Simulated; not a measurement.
# O8Cr2K3S, r2SCAN: a self-consistent calculation at fixed positions

Program: an electronic-structure code (development build), plane waves with its own PAW datasets. The cell is a known structure type with other elements put in, at an estimated volume. It was generated, and needn't be a real material.

## Input

Lengths are in Å, energies in eV and positions fractional. Keys for the starting density, mixing and convergence are left out.

```yaml
crystal:
  lattice:
    - [5.942724, 0.0, 0.0]
    - [-2.971362, 5.146553, 0.0]
    - [0.0, 0.0, 7.631805]
  atoms:
    - { symbol: O, position: [0.1812, 0.8188, 0.3025] }
    - { symbol: O, position: [0.1812, 0.3624, 0.3025] }
    - { symbol: O, position: [0.6376, 0.8188, 0.3025] }
    - { symbol: O, position: [0.8188, 0.1812, 0.6975] }
    - { symbol: O, position: [0.3624, 0.1812, 0.6975] }
    - { symbol: O, position: [0.8188, 0.6376, 0.6975] }
    - { symbol: O, position: [0.33333, 0.66667, 0.0114] }
    - { symbol: O, position: [0.66667, 0.33333, 0.9886] }
    - { symbol: Cr, position: [0.33333, 0.66667, 0.22657] }
    - { symbol: Cr, position: [0.66667, 0.33333, 0.77343] }
    - { symbol: K, position: [0.33333, 0.66667, 0.66767] }
    - { symbol: K, position: [0.66667, 0.33333, 0.33233] }
    - { symbol: S, position: [0.0, 0.0, 0.5] }
    - { symbol: K, position: [0.0, 0.0, 0.0] }
kpoints:
  mp_grid: { grid: [4, 4, 3], shift: [0.0, 0.0, 0.5] }
magnetization:
  spin_polarized: false
scf:
  occupations: { method: cold, width: 0.0141 }
  lower_state_search: "off"
hamiltonian:
  pseudopotentials: { kind: paw }
  xc: r2scan
basis:
  ecutwfc: 500
```

## Result

- Free energy: -16848.2156 eV per cell, -1203.4440 eV per atom (its zero depends on the PAW datasets)
- Energy extrapolated to zero smearing: -16848.2160 eV per cell
- Valence electrons: 109
- k-points at the start of the run: 9
- Spin: not polarised

Electrons near each atom are the smooth valence density's integral over a sphere (radii in Å: O 0.95, Cr 1.40, K 1.40, S 1.32). The spheres may overlap, only waves up to 11 Å⁻¹ are summed, and the values aren't ionic charges.

| Atom | Electrons |
|---|---|
| O 1 | 5.67 |
| O 2 | 5.67 |
| O 3 | 5.67 |
| O 4 | 5.67 |
| O 5 | 5.67 |
| O 6 | 5.67 |
| O 7 | 5.68 |
| O 8 | 5.68 |
| Cr 9 | 16.59 |
| Cr 10 | 16.59 |
| K 11 | 7.82 |
| K 12 | 7.82 |
| S 13 | 4.71 |
| K 14 | 7.79 |

Long-wave Fourier components of the smooth valence density, as its integral over the cell times exp(-iG·r), in electrons:

| h k l | d, Å | Re | Im |
|---|---|---|---|
| 0 0 1 | 7.632 | -1.01 | 0.00 |
| 0 1 0 | 5.147 | -10.8 | 0.00 |
| 1 0 0 | 5.147 | -10.8 | 0.00 |
| 1 -1 0 | 5.147 | -10.8 | 0.00 |
| 0 1 1 | 4.267 | 18.5 | 0.00 |
| 0 1 -1 | 4.267 | -21.9 | 0.00 |
| 1 0 1 | 4.267 | -21.9 | 0.00 |
| 1 0 -1 | 4.267 | 18.5 | 0.00 |
| 1 -1 1 | 4.267 | 18.5 | 0.00 |
| 1 -1 -1 | 4.267 | -21.9 | 0.00 |
| 0 0 2 | 3.816 | -30.6 | 0.00 |
| 0 1 2 | 3.065 | 20.9 | 0.00 |
| 0 1 -2 | 3.065 | 5.74 | 0.00 |
| 1 0 2 | 3.065 | 5.74 | 0.00 |

This state isn't known to be the ground state.
